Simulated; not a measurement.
# SrRu2As2, PBE: a self-consistent calculation at fixed positions

Program: an electronic-structure code (development build), plane waves with its own PAW datasets. The cell is a known structure type with other elements put in, then strained and with its atoms displaced. It was generated, and needn't be a real material.

## Input

Lengths are in Å, energies in eV and positions fractional. Keys for the starting density, mixing and convergence are left out.

```yaml
crystal:
  lattice:
    - [-2.799887, 2.777188, 0.025075]
    - [0.033412, 2.866852, 6.217215]
    - [2.908975, 2.887478, 0.005902]
  atoms:
    - { symbol: Sr, position: [0.998092, 0.025542, 0.950974] }
    - { symbol: Ru, position: [0.74541, 0.508588, 0.243741] }
    - { symbol: Ru, position: [0.262862, 0.505635, 0.773974] }
    - { symbol: As, position: [0.60164, 0.712969, 0.637452] }
    - { symbol: As, position: [0.359515, 0.293232, 0.356981] }
kpoints:
  mp_grid: { grid: [5, 3, 5], shift: [0.0, 0.5, 0.5] }
magnetization:
  spin_polarized: false
scf:
  occupations: { method: fermi_dirac }
  lower_state_search: "off"
hamiltonian:
  pseudopotentials: { kind: paw }
  xc: pbe
basis:
  ecutwfc: 420
```

## Result

- Free energy: -25016.4632 eV per cell, -5003.2926 eV per atom (its zero depends on the PAW datasets)
- Energy extrapolated to zero smearing: -25016.4277 eV per cell
- Valence electrons: 72
- k-points at the start of the run: 38
- Spin: not polarised

Electrons near each atom are the smooth valence density's integral over a sphere (radii in Å: Sr 1.40, Ru 1.40, As 1.40). The spheres may overlap, only waves up to 11 Å⁻¹ are summed, and the values aren't ionic charges.

| Atom | Electrons |
|---|---|
| Sr 1 | 8.02 |
| Ru 2 | 15.48 |
| Ru 3 | 15.57 |
| As 4 | 14.72 |
| As 5 | 14.61 |

Long-wave Fourier components of the smooth valence density, as its integral over the cell times exp(-iG·r), in electrons:

| h k l | d, Å | Re | Im |
|---|---|---|---|
| 0 1 0 | 6.201 | -27.1 | 0.11 |
| 0 1 1 | 3.895 | -9.80 | 1.14 |
| 0 0 1 | 3.888 | -6.90 | 1.46 |
| 1 1 0 | 3.772 | -4.29 | -2.08 |
| 1 0 0 | 3.744 | -11.9 | -1.92 |
| 0 2 0 | 3.101 | 6.22 | -2.58 |
| 0 2 1 | 2.915 | 24.2 | -0.65 |
| 0 1 -1 | 2.906 | 19.7 | -2.67 |
| 1 2 0 | 2.872 | 22.2 | 0.31 |
| 1 0 -1 | 2.853 | 4.96 | 0.22 |
| 1 -1 0 | 2.836 | 21.6 | 3.05 |
| 1 1 1 | 2.831 | 5.20 | 5.30 |
| 1 1 -1 | 2.599 | 13.6 | -2.50 |
| 1 2 1 | 2.586 | 12.5 | -3.60 |

This state isn't known to be the ground state.
